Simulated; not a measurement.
# Nb, r2SCAN: a self-consistent calculation at fixed positions

Program: an electronic-structure code (development build), plane waves with its own PAW datasets. The system is an isolated atom, molecule or cluster in a periodic box.

## Input

Lengths are in Å, energies in eV and positions fractional. Keys for the starting density, mixing and convergence are left out.

```yaml
crystal:
  lattice:
    - [9.506838, 0.0, 0.0]
    - [0.0, 9.436422, 0.0]
    - [0.0, 0.0, 9.714627]
  atoms:
    - { symbol: Nb, position: [0.5, 0.5, 0.5], spin: 5.0 }
kpoints:
  mp_grid: { grid: [1, 1, 1], shift: [0.0, 0.0, 0.0] }
magnetization:
  spin_polarized: true
scf:
  occupations: { method: fermi_dirac, width: 0.0328 }
hamiltonian:
  pseudopotentials: { kind: paw }
  xc: r2scan
basis:
  ecutwfc: 500
```

## Result

- Free energy: -4557.2109 eV per cell, -4557.2109 eV per atom (its zero depends on the PAW datasets)
- Energy extrapolated to zero smearing: -4557.2108 eV per cell
- Valence electrons: 13
- k-points at the start of the run: 1 (the crystal's symmetry wasn't imposed)
- Spin: collinear
- Total spin moment of the cell: about 5.0 μB

Electrons near each atom are the smooth valence density's integral over a sphere (radii in Å: Nb 1.40). The spheres may overlap, only waves up to 11 Å⁻¹ are summed, and the values aren't ionic charges. The spin moments are the program's own, from other spheres that don't overlap.

| Atom | Electrons | Spin moment, μB |
|---|---|---|
| Nb 1 | 11.10 | 4.99 |

Long-wave Fourier components of the smooth valence density, as its integral over the cell times exp(-iG·r), in electrons:

| h k l | d, Å | Re | Im |
|---|---|---|---|
| 0 0 1 | 9.715 | -12.0 | 0.00 |
| 1 0 0 | 9.507 | -12.0 | 0.00 |
| 0 1 0 | 9.436 | -12.0 | 0.00 |
| 1 0 1 | 6.795 | 11.1 | 0.00 |
| 1 0 -1 | 6.795 | 11.2 | 0.00 |
| 0 1 1 | 6.769 | 11.1 | 0.00 |
| 0 1 -1 | 6.769 | 11.2 | 0.00 |
| 1 1 0 | 6.697 | 11.2 | 0.00 |
| 1 -1 0 | 6.697 | 11.1 | 0.00 |
| 1 1 1 | 5.514 | -10.4 | 0.00 |
| 1 1 -1 | 5.514 | -10.6 | 0.00 |
| 1 -1 1 | 5.514 | -10.4 | 0.00 |
| 1 -1 -1 | 5.514 | -10.4 | 0.00 |
| 0 0 2 | 4.857 | 9.87 | 0.00 |

This state isn't known to be the ground state.
